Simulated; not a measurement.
# YCl6LiRbCs, a composed functional: a self-consistent calculation at fixed positions

Program: an electronic-structure code (development build), plane waves with its own PAW datasets. The cell is a crystal's, with a point defect. It was generated, and needn't be a real material.

## Input

Lengths are in Å, energies in eV and positions fractional. Keys for the starting density, mixing and convergence are left out.

```yaml
crystal:
  lattice:
    - [-0.003083, 5.30959, 5.41404]
    - [5.291873, -0.011513, 5.422471]
    - [5.284662, 5.310809, -0.004301]
  atoms:
    - { symbol: "Y", position: [0.001314, 0.007393, 0.001825] }
    - { symbol: Cl, position: [0.754207, 0.234019, 0.251966] }
    - { symbol: Cl, position: [0.247913, 0.781408, 0.223409] }
    - { symbol: Cl, position: [0.206829, 0.782638, 0.759688] }
    - { symbol: Cl, position: [0.732191, 0.26498, 0.728513] }
    - { symbol: Cl, position: [0.263345, 0.237952, 0.761674] }
    - { symbol: Cl, position: [0.742478, 0.721372, 0.253241] }
    - { symbol: Li, position: [0.52365, 0.475691, 0.492859] }
    - { symbol: Rb, position: [0.272031, 0.219624, 0.259991] }
    - { symbol: Cs, position: [0.768232, 0.724648, 0.763443] }
kpoints:
  mp_grid: { grid: [3, 3, 3], shift: [0.0, 0.0, 0.0] }
magnetization:
  spin_polarized: false
scf:
  occupations: { method: gaussian, width: 0.0427 }
  lower_state_search: "off"
hamiltonian:
  pseudopotentials: { kind: paw }
  xc: { exchange: r2scan, correlation: pbesol }
basis:
  ecutwfc: 500
```

## Result

- Free energy: -19596.2713 eV per cell, -1959.6271 eV per atom (its zero depends on the PAW datasets)
- Energy extrapolated to zero smearing: -19596.2713 eV per cell
- Valence electrons: 74
- k-points at the start of the run: 14
- Spin: not polarised

Electrons near each atom are the smooth valence density's integral over a sphere (radii in Å: Y 1.40, Cl 1.28, Li 1.40, Rb 1.40, Cs 1.40). The spheres may overlap, only waves up to 11 Å⁻¹ are summed, and the values aren't ionic charges.

| Atom | Electrons |
|---|---|
| Y 1 | 8.81 |
| Cl 2 | 6.31 |
| Cl 3 | 6.30 |
| Cl 4 | 6.31 |
| Cl 5 | 6.26 |
| Cl 6 | 6.27 |
| Cl 7 | 6.25 |
| Li 8 | 2.53 |
| Rb 9 | 7.44 |
| Cs 10 | 6.68 |

Long-wave Fourier components of the smooth valence density, as its integral over the cell times exp(-iG·r), in electrons:

| h k l | d, Å | Re | Im |
|---|---|---|---|
| 0 1 0 | 6.178 | 8.39 | -1.45 |
| 0 0 1 | 6.167 | 7.14 | -0.65 |
| 1 0 0 | 6.165 | 6.41 | 0.10 |
| 1 1 1 | 6.160 | 3.55 | -0.28 |
| 1 1 0 | 5.420 | 9.18 | -2.52 |
| 1 0 1 | 5.316 | 9.44 | -0.14 |
| 0 1 1 | 5.290 | 9.35 | 0.70 |
| 0 1 -1 | 3.800 | 8.98 | 3.37 |
| 2 1 1 | 3.791 | 8.79 | -2.43 |
| 1 2 1 | 3.787 | 8.95 | -1.14 |
| 1 0 -1 | 3.784 | 8.93 | -3.49 |
| 1 -1 0 | 3.753 | 8.86 | -8.10 |
| 1 1 2 | 3.746 | 8.72 | -3.10 |
| 1 2 0 | 3.259 | 7.18 | 0.21 |

This state isn't known to be the ground state.
